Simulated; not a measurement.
# BiBa2Sb2, r2SCAN: a self-consistent calculation at fixed positions

Program: an electronic-structure code (development build), plane waves with its own PAW datasets. The cell is strained, with displaced atoms. It was generated, and needn't be a real material.

## Input

Lengths are in Å, energies in eV and positions fractional. Keys for the starting density, mixing and convergence are left out.

```yaml
crystal:
  lattice:
    - [-2.2931, 3.731207, 4.928101]
    - [4.692022, 0.045767, 0.015795]
    - [2.366362, 3.653881, -4.832514]
  atoms:
    - { symbol: Bi, position: [0.978829, 0.109305, 0.978503] }
    - { symbol: Ba, position: [0.757643, 0.236958, 0.308053] }
    - { symbol: Ba, position: [0.325681, 0.738583, 0.751989] }
    - { symbol: Sb, position: [0.699774, 0.467759, 0.722396] }
    - { symbol: Sb, position: [0.30071, 0.532816, 0.288619] }
kpoints:
  mp_grid: { grid: [3, 4, 3], shift: [0.5, 0.5, 0.0] }
magnetization:
  spin_polarized: false
scf:
  occupations: { method: fermi_dirac }
  lower_state_search: "off"
hamiltonian:
  pseudopotentials: { kind: paw }
  xc: r2scan
basis:
  ecutwfc: 500
```

## Result

- Free energy: -37341.7360 eV per cell, -7468.3472 eV per atom (its zero depends on the PAW datasets)
- Energy extrapolated to zero smearing: -37341.6813 eV per cell
- Valence electrons: 65
- k-points at the start of the run: 18
- Spin: not polarised

Electrons near each atom are the smooth valence density's integral over a sphere (radii in Å: Bi 1.40, Ba 1.40, Sb 1.40). The spheres may overlap, only waves up to 11 Å⁻¹ are summed, and the values aren't ionic charges.

| Atom | Electrons |
|---|---|
| Bi 1 | 13.01 |
| Ba 2 | 7.40 |
| Ba 3 | 7.43 |
| Sb 4 | 13.33 |
| Sb 5 | 13.17 |

Long-wave Fourier components of the smooth valence density, as its integral over the cell times exp(-iG·r), in electrons:

| h k l | d, Å | Re | Im |
|---|---|---|---|
| 1 0 0 | 5.964 | 1.35 | 2.44 |
| 0 0 1 | 5.820 | 4.55 | 2.30 |
| 1 0 -1 | 4.887 | 23.7 | 1.63 |
| 0 1 0 | 4.240 | -13.8 | -6.69 |
| 1 -1 -1 | 4.219 | -10.1 | 5.27 |
| 0 1 1 | 3.995 | 7.38 | -4.54 |
| 1 -1 0 | 3.925 | 0.06 | 10.7 |
| 1 0 1 | 3.691 | -0.31 | -0.89 |
| 1 1 0 | 3.122 | 23.2 | -5.70 |
| 2 -1 -1 | 3.072 | 14.9 | 3.60 |
| 1 -1 -2 | 3.064 | 18.2 | 4.84 |
| 0 1 -1 | 3.048 | 12.2 | -4.01 |
| 2 0 -1 | 3.009 | 4.12 | -0.47 |
| 2 0 0 | 2.982 | -12.1 | 5.16 |

This state isn't known to be the ground state.
